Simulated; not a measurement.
# LuTl3, a composed functional: a self-consistent calculation at fixed positions

Program: an electronic-structure code (development build), plane waves with its own PAW datasets. The cell matches entry 1522815 of the Crystallography Open Database, at 0.996 times its volume per atom.

## Input

Lengths are in Å, energies in eV and positions fractional. Keys for the starting density, mixing and convergence are left out.

```yaml
crystal:
  lattice:
    - [4.631918, 0.0, 0.0]
    - [0.0, 4.631918, 0.0]
    - [0.0, 0.0, 4.631918]
  atoms:
    - { symbol: Lu, position: [0.0, 0.0, 0.0] }
    - { symbol: Tl, position: [0.0, 0.5, 0.5] }
    - { symbol: Tl, position: [0.5, 0.0, 0.5] }
    - { symbol: Tl, position: [0.5, 0.5, 0.0] }
kpoints:
  mp_grid: { grid: [4, 4, 4], shift: [0.0, 0.0, 0.0] }
magnetization:
  spin_polarized: false
scf:
  occupations: { method: fermi_dirac }
  lower_state_search: "off"
hamiltonian:
  pseudopotentials: { kind: paw }
  xc: { exchange: r2scan, correlation: pbe }
basis:
  ecutwfc: 500
```

## Result

- Free energy: -49112.5944 eV per cell, -12278.1486 eV per atom (its zero depends on the PAW datasets)
- Energy extrapolated to zero smearing: -49112.5687 eV per cell
- Valence electrons: 64
- k-points at the start of the run: 10
- Spin: not polarised

Electrons near each atom are the smooth valence density's integral over a sphere (radii in Å: Lu 1.40, Tl 1.40). The spheres may overlap, only waves up to 11 Å⁻¹ are summed, and the values aren't ionic charges.

| Atom | Electrons |
|---|---|
| Lu 1 | 22.76 |
| Tl 2 | 11.37 |
| Tl 3 | 11.37 |
| Tl 4 | 11.37 |

Long-wave Fourier components of the smooth valence density, as its integral over the cell times exp(-iG·r), in electrons:

| h k l | d, Å | Re | Im |
|---|---|---|---|
| 0 0 1 | 4.632 | 11.0 | 0.00 |
| 0 1 0 | 4.632 | 11.0 | 0.00 |
| 1 0 0 | 4.632 | 11.0 | 0.00 |
| 0 1 1 | 3.275 | 10.3 | 0.00 |
| 0 1 -1 | 3.275 | 10.3 | 0.00 |
| 1 0 1 | 3.275 | 10.3 | 0.00 |
| 1 0 -1 | 3.275 | 10.3 | 0.00 |
| 1 1 0 | 3.275 | 10.3 | 0.00 |
| 1 -1 0 | 3.275 | 10.3 | 0.00 |
| 1 1 1 | 2.674 | 34.0 | 0.00 |
| 1 1 -1 | 2.674 | 34.0 | 0.00 |
| 1 -1 1 | 2.674 | 34.0 | 0.00 |
| 1 -1 -1 | 2.674 | 34.0 | 0.00 |
| 0 0 2 | 2.316 | 29.1 | 0.00 |

This state isn't known to be the ground state.
